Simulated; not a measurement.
# CdO, a composed functional with spin-orbit coupling: a self-consistent calculation at fixed positions

Program: an electronic-structure code (development build), plane waves with its own PAW datasets. The cell is strained, with displaced atoms. It was generated, and needn't be a real material.

## Input

Lengths are in Å, energies in eV and positions fractional. Keys for the starting density, mixing and convergence are left out.

```yaml
crystal:
  lattice:
    - [0.003081, 2.317035, 2.318427]
    - [2.387823, -0.020766, 2.342274]
    - [2.416223, 2.369283, -0.049166]
  atoms:
    - { symbol: Cd, position: [0.046045, 0.983289, 0.010735] }
    - { symbol: O, position: [0.525948, 0.479711, 0.492281] }
kpoints:
  mp_grid: { grid: [4, 4, 4], shift: [0, 0, 0] }
magnetization:
  noncollinear: true
  spin_orbit: true
scf:
  occupations: { method: fermi_dirac }
hamiltonian:
  pseudopotentials: { kind: paw_fr }
  xc: { exchange: pbe, correlation: pbe, exx: { coeff: 0.273 } }
basis:
  ecutwfc: 420
```

## Result

The hybrid ran on the mesh above. Its free energy and density were then corrected to a 7×7×6 mesh, by adding the change that a PBE run showed between the two meshes.

- Free energy: -8823.3325 eV per cell, -4411.6663 eV per atom (its zero depends on the PAW datasets)
- Valence electrons: 26
- k-points at the start of the run: 36
- Spin: spinor wavefunctions, with every site's spin moment under 0.01 μB

Electrons near each atom are the smooth valence density's integral over a sphere (radii in Å: Cd 1.40, O 0.95). The spheres may overlap, only waves up to 11 Å⁻¹ are summed, and the values aren't ionic charges.

| Atom | Electrons |
|---|---|
| Cd 1 | 18.66 |
| O 2 | 5.63 |

Long-wave Fourier components of the smooth valence density, as its integral over the cell times exp(-iG·r), in electrons:

| h k l | d, Å | Re | Im |
|---|---|---|---|
| 0 0 1 | 2.786 | 8.47 | -1.07 |
| 0 1 0 | 2.743 | 8.37 | 0.79 |
| 1 1 1 | 2.709 | 7.94 | -3.18 |
| 1 0 0 | 2.705 | 7.86 | -2.89 |
| 0 1 1 | 2.400 | 15.1 | 1.09 |
| 1 1 0 | 2.354 | 14.6 | -2.18 |
| 1 0 1 | 2.353 | 14.1 | -4.31 |
| 1 1 2 | 1.691 | 9.24 | -2.18 |
| 0 1 -1 | 1.690 | 9.49 | 1.44 |
| 1 0 -1 | 1.689 | 9.36 | -2.09 |
| 1 2 1 | 1.672 | 9.32 | -0.75 |
| 1 -1 0 | 1.669 | 8.75 | -3.40 |
| 2 1 1 | 1.639 | 8.07 | -3.91 |
| 0 1 2 | 1.456 | 4.00 | -0.52 |

This state isn't known to be the ground state.
